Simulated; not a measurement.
# Ga2Hf2O8, a composed functional +U: a self-consistent calculation at fixed positions

Program: an electronic-structure code (development build), plane waves with its own PAW datasets. The cell is a known structure type with other elements put in, then strained and with its atoms displaced. It was generated, and needn't be a real material.

## Input

Lengths are in Å, energies in eV and positions fractional. Keys for the starting density, mixing and convergence are left out.

```yaml
crystal:
  lattice:
    - [0.002425, 4.920062, 0.009502]
    - [4.926005, 0.002425, 0.003853]
    - [2.460056, 2.450986, -5.323026]
  atoms:
    - { symbol: Ga, position: [0.014456, 0.995446, 0.974441] }
    - { symbol: Ga, position: [0.774618, 0.296902, 0.461132] }
    - { symbol: Hf, position: [0.549041, 0.593763, 0.925498] }
    - { symbol: Hf, position: [0.257563, 0.801636, 0.475533] }
    - { symbol: O, position: [0.257061, 0.406844, 0.840392] }
    - { symbol: O, position: [0.047371, 0.126061, 0.384842] }
    - { symbol: O, position: [0.921193, 0.797275, 0.863422] }
    - { symbol: O, position: [0.596084, 0.501972, 0.32887] }
    - { symbol: O, position: [0.451605, 0.905865, 0.675883] }
    - { symbol: O, position: [0.614242, 0.068553, 0.184139] }
    - { symbol: O, position: [0.870249, 0.439811, 0.647184] }
    - { symbol: O, position: [0.128024, 0.728056, 0.193237] }
kpoints:
  mp_grid: { grid: [4, 4, 4], shift: [0.0, 0.5, 0.5] }
magnetization:
  spin_polarized: false
scf:
  occupations: { method: fermi_dirac }
  lower_state_search: "off"
hamiltonian:
  pseudopotentials: { kind: paw }
  xc: { exchange: r2scan, correlation: pbe }
  hubbard:
    projectors: all-electron-ortho-atomic
    sites:
      - { species: Hf, l: d, u_eff: 2.34 }
      - { species: O, l: p, u_eff: 1.46 }
basis:
  ecutwfc: 500
```

## Result

- Free energy: -43585.5080 eV per cell, -3632.1257 eV per atom (its zero depends on the PAW datasets)
- Energy extrapolated to zero smearing: -43585.3576 eV per cell
- Valence electrons: 126
- k-points at the start of the run: 32
- Spin: not polarised

Electrons near each atom are the smooth valence density's integral over a sphere (radii in Å: Ga 1.40, Hf 1.40, O 0.95). The spheres may overlap, only waves up to 11 Å⁻¹ are summed, and the values aren't ionic charges.

| Atom | Electrons |
|---|---|
| Ga 1 | 13.88 |
| Ga 2 | 15.05 |
| Hf 3 | 24.25 |
| Hf 4 | 24.34 |
| O 5 | 5.72 |
| O 6 | 6.01 |
| O 7 | 6.11 |
| O 8 | 5.90 |
| O 9 | 5.91 |
| O 10 | 5.76 |
| O 11 | 5.81 |
| O 12 | 5.78 |

Eigenvalues of the Hubbard occupation matrices (for one spin):

- Hf 3 5d: 0.12 0.15 0.16 0.23 0.27
- Hf 4 5d: 0.14 0.17 0.18 0.24 0.25
- O 5 2p: 0.79 0.81 0.86
- O 6 2p: 0.81 0.84 0.87
- O 7 2p: 0.82 0.85 0.87
- O 8 2p: 0.79 0.84 0.86
- O 9 2p: 0.81 0.83 0.85
- O 10 2p: 0.78 0.82 0.86
- O 11 2p: 0.81 0.84 0.85
- O 12 2p: 0.79 0.84 0.86

Long-wave Fourier components of the smooth valence density, as its integral over the cell times exp(-iG·r), in electrons:

| h k l | d, Å | Re | Im |
|---|---|---|---|
| 0 0 1 | 5.330 | -3.88 | 5.09 |
| 0 1 0 | 4.474 | -4.09 | 24.2 |
| 1 0 0 | 4.474 | -5.24 | -4.46 |
| 0 1 1 | 4.469 | -14.4 | -4.34 |
| 1 0 1 | 4.461 | -8.26 | 7.05 |
| 1 1 1 | 3.483 | -1.89 | 3.78 |
| 1 -1 0 | 3.479 | -3.04 | -4.51 |
| 1 1 0 | 2.921 | 42.2 | -22.2 |
| 1 -1 -1 | 2.916 | 53.3 | -3.85 |
| 1 -1 1 | 2.911 | 42.6 | 20.9 |
| 1 1 2 | 2.910 | 48.5 | 4.27 |
| 1 0 -1 | 2.886 | -4.45 | 13.6 |
| 0 1 -1 | 2.884 | -0.24 | 14.1 |
| 0 1 2 | 2.880 | -1.76 | -1.79 |

This state isn't known to be the ground state.
